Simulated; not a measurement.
# N2S4Mn, B3LYP: a self-consistent calculation at fixed positions

Program: an electronic-structure code (development build), plane waves with its own PAW datasets. The system is an isolated atom, molecule or cluster in a periodic box.

## Input

Lengths are in Å, energies in eV and positions fractional. Keys for the starting density, mixing and convergence are left out.

```yaml
crystal:
  lattice:
    - [11.978553, 0.0, 0.0]
    - [0.0, 11.669874, 0.0]
    - [0.0, 0.0, 10.788264]
  atoms:
    - { symbol: "N", position: [0.454816532, 0.591967627, 0.645499335] }
    - { symbol: S, position: [0.680725485, 0.448878375, 0.614843978] }
    - { symbol: S, position: [0.603267665, 0.672280385, 0.410918776] }
    - { symbol: S, position: [0.402852282, 0.327719615, 0.584325067] }
    - { symbol: S, position: [0.319274515, 0.553075706, 0.381316781] }
    - { symbol: Mn, position: [0.501800458, 0.496799382, 0.499023751], spin: 4.5 }
    - { symbol: "N", position: [0.553211359, 0.407788837, 0.354500665] }
kpoints:
  mp_grid: { grid: [1, 1, 1], shift: [0, 0, 0] }
magnetization:
  spin_polarized: true
scf:
  occupations: { method: fermi_dirac, width: 0.0585 }
hamiltonian:
  pseudopotentials: { kind: paw }
  xc: b3lyp
total_charge: 1
basis:
  ecutwfc: 420
```

## Result

- Free energy: -8283.8567 eV per cell, -1183.4081 eV per atom (its zero depends on the PAW datasets)
- Energy extrapolated to zero smearing: -8283.8567 eV per cell
- Valence electrons: 48
- k-points at the start of the run: 1
- Spin: collinear
- Total spin moment of the cell: about -8.0 μB

Electrons near each atom are the smooth valence density's integral over a sphere (radii in Å: N 1.02, S 1.32, Mn 1.40). The spheres may overlap, only waves up to 11 Å⁻¹ are summed, and the values aren't ionic charges. The spin moments are the program's own, from other spheres that don't overlap.

| Atom | Electrons | Spin moment, μB |
|---|---|---|
| N 1 | 4.21 | -1.81 |
| S 2 | 4.73 | -1.26 |
| S 3 | 4.74 | -1.26 |
| S 4 | 4.77 | -1.15 |
| S 5 | 4.70 | -1.35 |
| Mn 6 | 14.40 | 3.22 |
| N 7 | 4.23 | -1.74 |

Long-wave Fourier components of the smooth valence density, as its integral over the cell times exp(-iG·r), in electrons:

| h k l | d, Å | Re | Im |
|---|---|---|---|
| 1 0 0 | 11.979 | -37.2 | 0.58 |
| 0 1 0 | 11.670 | -38.0 | -0.24 |
| 0 0 1 | 10.788 | -37.5 | -0.31 |
| 1 1 0 | 8.359 | 28.8 | -0.10 |
| 1 -1 0 | 8.359 | 30.4 | -0.81 |
| 1 0 1 | 8.016 | 28.9 | -0.37 |
| 1 0 -1 | 8.016 | 30.5 | -0.60 |
| 0 1 1 | 7.922 | 32.9 | 0.53 |
| 0 1 -1 | 7.922 | 27.2 | 0.15 |
| 1 1 1 | 6.608 | -21.1 | -0.11 |
| 1 1 -1 | 6.608 | -24.3 | 0.11 |
| 1 -1 1 | 6.608 | -22.3 | 0.78 |
| 1 -1 -1 | 6.608 | -28.4 | 0.86 |
| 2 0 0 | 5.989 | 17.5 | -0.73 |

This state isn't known to be the ground state.
